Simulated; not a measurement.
# S4Ca2, r2SCAN: a self-consistent calculation at fixed positions

Program: an electronic-structure code (development build), plane waves with its own PAW datasets. The cell is a known structure type with other elements put in, then strained and with its atoms displaced. It was generated, and needn't be a real material.

## Input

Lengths are in Å, energies in eV and positions fractional. Keys for the starting density, mixing and convergence are left out.

```yaml
crystal:
  lattice:
    - [3.870237, 0.005355, 0.003726]
    - [0.005355, 3.867836, 0.001379]
    - [0.007439, 0.002754, 7.732732]
  atoms:
    - { symbol: S, position: [0.017777, 0.972782, 0.012227] }
    - { symbol: S, position: [0.511107, 0.494331, 0.009871] }
    - { symbol: Ca, position: [0.981782, 0.465572, 0.263623] }
    - { symbol: Ca, position: [0.493887, 0.007543, 0.712238] }
    - { symbol: S, position: [0.993435, 0.540175, 0.623931] }
    - { symbol: S, position: [0.496654, 0.017867, 0.366243] }
kpoints:
  mp_grid: { grid: [5, 5, 3], shift: [0.5, 0.0, 0.5] }
magnetization:
  spin_polarized: false
scf:
  occupations: { method: fermi_dirac }
  lower_state_search: "off"
hamiltonian:
  pseudopotentials: { kind: paw }
  xc: r2scan
basis:
  ecutwfc: 500
```

## Result

- Free energy: -7273.2391 eV per cell, -1212.2065 eV per atom (its zero depends on the PAW datasets)
- Energy extrapolated to zero smearing: -7273.1643 eV per cell
- Valence electrons: 44
- k-points at the start of the run: 38
- Spin: not polarised

Electrons near each atom are the smooth valence density's integral over a sphere (radii in Å: S 1.32, Ca 1.40). The spheres may overlap, only waves up to 11 Å⁻¹ are summed, and the values aren't ionic charges.

| Atom | Electrons |
|---|---|
| S 1 | 5.14 |
| S 2 | 5.14 |
| Ca 3 | 8.63 |
| Ca 4 | 8.53 |
| S 5 | 5.28 |
| S 6 | 5.29 |

Long-wave Fourier components of the smooth valence density, as its integral over the cell times exp(-iG·r), in electrons:

| h k l | d, Å | Re | Im |
|---|---|---|---|
| 0 0 1 | 7.733 | 0.24 | -1.19 |
| 1 0 0 | 3.870 | -0.02 | 0.45 |
| 0 1 0 | 3.868 | 0.16 | -0.79 |
| 0 0 2 | 3.866 | -6.00 | -2.97 |
| 1 0 1 | 3.464 | 1.61 | -7.75 |
| 0 1 1 | 3.460 | -2.83 | 7.72 |
| 1 0 -1 | 3.458 | 0.00 | 7.39 |
| 0 1 -1 | 3.458 | 0.97 | -7.19 |
| 1 1 0 | 2.740 | -10.0 | -0.92 |
| 1 0 2 | 2.738 | -0.28 | -1.75 |
| 0 1 2 | 2.735 | 1.05 | 2.66 |
| 0 1 -2 | 2.733 | -0.87 | 0.54 |
| 1 0 -2 | 2.733 | -0.18 | 0.75 |
| 1 -1 0 | 2.732 | -10.3 | -1.71 |

This state isn't known to be the ground state.
